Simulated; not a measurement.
# Pt4Si3Nb4, r2SCAN: a self-consistent calculation at fixed positions

Program: an electronic-structure code (development build), plane waves with its own PAW datasets. The cell is a crystal's, with a point defect. It was generated, and needn't be a real material.

## Input

Lengths are in Å, energies in eV and positions fractional. Keys for the starting density, mixing and convergence are left out.

```yaml
crystal:
  lattice:
    - [6.266317, -0.07137, -0.067522]
    - [-0.041897, 3.688827, -0.000981]
    - [-0.077128, -0.001909, 7.352009]
  atoms:
    - { symbol: Pt, position: [0.150326, 0.244228, 0.560144] }
    - { symbol: Pt, position: [0.352582, 0.751483, 0.065195] }
    - { symbol: Pt, position: [0.648199, 0.237104, 0.940474] }
    - { symbol: Pt, position: [0.857795, 0.743581, 0.442318] }
    - { symbol: Si, position: [0.774166, 0.257655, 0.631798] }
    - { symbol: Si, position: [0.729656, 0.751664, 0.127341] }
    - { symbol: Si, position: [0.264617, 0.249618, 0.872196] }
    - { symbol: Nb, position: [0.027843, 0.247086, 0.175672] }
    - { symbol: Nb, position: [0.470861, 0.75489, 0.667762] }
    - { symbol: Nb, position: [0.523975, 0.257533, 0.324197] }
    - { symbol: Nb, position: [0.972087, 0.737228, 0.832723] }
kpoints:
  mp_grid: { grid: [3, 5, 3], shift: [0.5, 0.5, 0.5] }
magnetization:
  spin_polarized: false
scf:
  occupations: { method: fermi_dirac }
  lower_state_search: "off"
hamiltonian:
  pseudopotentials: { kind: paw }
  xc: r2scan
basis:
  ecutwfc: 500
```

## Result

- Free energy: -70326.2564 eV per cell, -6393.2960 eV per atom (its zero depends on the PAW datasets)
- Energy extrapolated to zero smearing: -70326.1565 eV per cell
- Valence electrons: 136
- k-points at the start of the run: 23
- Spin: not polarised

Electrons near each atom are the smooth valence density's integral over a sphere (radii in Å: Pt 1.40, Si 1.40, Nb 1.40). The spheres may overlap, only waves up to 11 Å⁻¹ are summed, and the values aren't ionic charges.

| Atom | Electrons |
|---|---|
| Pt 1 | 17.28 |
| Pt 2 | 17.46 |
| Pt 3 | 17.59 |
| Pt 4 | 17.42 |
| Si 5 | 4.31 |
| Si 6 | 4.38 |
| Si 7 | 4.29 |
| Nb 8 | 11.26 |
| Nb 9 | 11.32 |
| Nb 10 | 11.26 |
| Nb 11 | 11.47 |

Long-wave Fourier components of the smooth valence density, as its integral over the cell times exp(-iG·r), in electrons:

| h k l | d, Å | Re | Im |
|---|---|---|---|
| 0 0 1 | 7.351 | 2.03 | 1.50 |
| 1 0 0 | 6.264 | 0.06 | 2.09 |
| 1 0 -1 | 4.819 | -16.0 | -1.36 |
| 1 0 1 | 4.718 | -13.9 | -0.10 |
| 0 1 0 | 3.688 | 0.38 | -1.56 |
| 0 0 2 | 3.675 | 18.5 | -2.60 |
| 0 1 -1 | 3.298 | 6.53 | 0.32 |
| 0 1 1 | 3.295 | -4.70 | 1.22 |
| 1 -1 0 | 3.210 | 0.21 | -0.52 |
| 1 0 -2 | 3.200 | 26.2 | -0.77 |
| 1 1 0 | 3.147 | -2.16 | -0.09 |
| 1 0 2 | 3.141 | -24.6 | 1.62 |
| 2 0 0 | 3.132 | 10.6 | 1.01 |
| 1 -1 -1 | 2.953 | -28.1 | 2.37 |

This state isn't known to be the ground state.
